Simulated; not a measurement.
# Ru4Hf4, r2SCAN: a self-consistent calculation at fixed positions

Program: an electronic-structure code (development build), plane waves with its own PAW datasets. The cell is a slab in vacuum. It was generated, and needn't be a real material.

## Input

Lengths are in Å, energies in eV and positions fractional. Keys for the starting density, mixing and convergence are left out.

```yaml
crystal:
  lattice:
    - [3.303648, 0.0, 0.0]
    - [0.083222, -3.253658, 0.0]
    - [0.0, 0.0, 28.47531925]
  atoms:
    - { symbol: Ru, position: [0.548592, 0.522917, 0.35398727] }
    - { symbol: Ru, position: [0.600337, 0.521799, 0.47170735] }
    - { symbol: Ru, position: [0.637187, 0.550308, 0.58420333] }
    - { symbol: Ru, position: [0.676144, 0.594996, 0.70149588] }
    - { symbol: Hf, position: [0.011044, 0.997405, 0.29850412] }
    - { symbol: Hf, position: [0.049608, 0.025896, 0.41329665] }
    - { symbol: Hf, position: [0.099475, 0.051276, 0.52654223] }
    - { symbol: Hf, position: [0.16444, 0.071354, 0.64298223] }
kpoints:
  mp_grid: { grid: [5, 6, 1], shift: [0.0, 0.0, 0.0] }
magnetization:
  spin_polarized: false
scf:
  occupations: { method: fermi_dirac }
  lower_state_search: "off"
hamiltonian:
  pseudopotentials: { kind: paw }
  xc: r2scan
efield:
  axis: 3
  dipole_correction: true
  amplitude: -0.046
basis:
  ecutwfc: 500
```

## Result

- Free energy: -86496.8055 eV per cell, -10812.1007 eV per atom (its zero depends on the PAW datasets)
- Energy extrapolated to zero smearing: -86496.7106 eV per cell
- Valence electrons: 168
- k-points at the start of the run: 16
- Spin: not polarised

Electrons near each atom are the smooth valence density's integral over a sphere (radii in Å: Ru 1.40, Hf 1.40). The spheres may overlap, only waves up to 11 Å⁻¹ are summed, and the values aren't ionic charges.

| Atom | Electrons |
|---|---|
| Ru 1 | 15.22 |
| Ru 2 | 15.26 |
| Ru 3 | 15.20 |
| Ru 4 | 14.88 |
| Hf 5 | 23.87 |
| Hf 6 | 24.00 |
| Hf 7 | 24.07 |
| Hf 8 | 23.97 |

Long-wave Fourier components of the smooth valence density, as its integral over the cell times exp(-iG·r), in electrons:

| h k l | d, Å | Re | Im |
|---|---|---|---|
| 0 0 1 | 28.475 | -115 | -5.77 |
| 0 0 2 | 14.238 | 14.7 | 1.92 |
| 0 0 3 | 9.492 | 35.0 | 5.38 |
| 0 0 4 | 7.119 | -12.3 | -3.72 |
| 0 0 5 | 5.695 | -20.9 | -5.46 |
| 0 0 6 | 4.746 | 15.4 | 6.89 |
| 0 0 7 | 4.068 | 9.36 | 7.65 |
| 0 0 8 | 3.559 | -11.9 | -26.5 |
| 1 0 0 | 3.303 | 30.1 | -6.82 |
| 1 0 1 | 3.281 | -18.6 | -7.05 |
| 1 0 -1 | 3.281 | -20.1 | 22.9 |
| 0 1 0 | 3.254 | 31.0 | -4.49 |
| 0 1 1 | 3.233 | -20.5 | -7.61 |
| 0 1 -1 | 3.233 | -21.0 | 20.1 |

This state isn't known to be the ground state.
